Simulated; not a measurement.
# Pb2W2O8, PBE: a self-consistent calculation at fixed positions

Program: an electronic-structure code (development build), plane waves with its own PAW datasets. The cell is strained, with displaced atoms. It was generated, and needn't be a real material.

## Input

Lengths are in Å, energies in eV and positions fractional. Keys for the starting density, mixing and convergence are left out.

```yaml
crystal:
  lattice:
    - [0.024703, 5.663619, -0.026133]
    - [5.604199, 0.024703, -0.034088]
    - [2.85192, 2.872887, -6.206169]
  atoms:
    - { symbol: Pb, position: [0.873278, 0.624642, 0.748692] }
    - { symbol: Pb, position: [0.107714, 0.367426, 0.242103] }
    - { symbol: W, position: [0.33047, 0.105934, 0.772058] }
    - { symbol: W, position: [0.603554, 0.873017, 0.264169] }
    - { symbol: O, position: [0.153687, 0.289282, 0.9197] }
    - { symbol: O, position: [0.781783, 0.945506, 0.387954] }
    - { symbol: O, position: [0.431777, 0.806629, 0.926973] }
    - { symbol: O, position: [0.28507, 0.625131, 0.426287] }
    - { symbol: O, position: [0.859158, 0.755997, 0.080558] }
    - { symbol: O, position: [0.207478, 0.035621, 0.596011] }
    - { symbol: O, position: [0.564726, 0.178537, 0.09549] }
    - { symbol: O, position: [0.708844, 0.358561, 0.581404] }
kpoints:
  mp_grid: { grid: [4, 4, 3], shift: [0.0, 0.5, 0.5] }
magnetization:
  spin_polarized: false
scf:
  occupations: { method: fermi_dirac }
  lower_state_search: "off"
hamiltonian:
  pseudopotentials: { kind: paw }
  xc: pbe
basis:
  ecutwfc: 420
```

## Result

- Free energy: -49123.3899 eV per cell, -4093.6158 eV per atom (its zero depends on the PAW datasets)
- Energy extrapolated to zero smearing: -49123.3899 eV per cell
- Valence electrons: 104
- k-points at the start of the run: 24
- Spin: not polarised

Electrons near each atom are the smooth valence density's integral over a sphere (radii in Å: Pb 1.40, W 1.40, O 0.95). The spheres may overlap, only waves up to 11 Å⁻¹ are summed, and the values aren't ionic charges.

| Atom | Electrons |
|---|---|
| Pb 1 | 11.71 |
| Pb 2 | 11.72 |
| W 3 | 13.01 |
| W 4 | 13.71 |
| O 5 | 5.71 |
| O 6 | 5.77 |
| O 7 | 5.65 |
| O 8 | 5.64 |
| O 9 | 5.65 |
| O 10 | 5.66 |
| O 11 | 5.76 |
| O 12 | 5.49 |

Long-wave Fourier components of the smooth valence density, as the integral over the cell of the density times exp(-iG·r), in electrons:

| h k l | d, Å | Re | Im |
|---|---|---|---|
| 0 0 1 | 6.176 | 1.66 | -0.99 |
| 1 0 1 | 5.166 | 6.93 | 0.57 |
| 1 0 0 | 5.130 | -1.20 | -2.14 |
| 0 1 1 | 5.126 | 5.53 | -2.52 |
| 0 1 0 | 5.080 | 7.17 | 1.30 |
| 1 1 1 | 4.001 | 1.22 | 1.72 |
| 1 -1 0 | 3.966 | -0.91 | 1.15 |
| 1 1 2 | 3.381 | 32.2 | 0.59 |
| 1 0 2 | 3.345 | 5.13 | -3.32 |
| 1 -1 -1 | 3.340 | -32.9 | -2.60 |
| 0 1 2 | 3.337 | -8.36 | 2.06 |
| 1 1 0 | 3.335 | -31.3 | -3.46 |
| 1 -1 1 | 3.334 | 35.6 | 2.26 |
| 1 0 -1 | 3.316 | -9.44 | -3.87 |

This state isn't known to be the ground state.
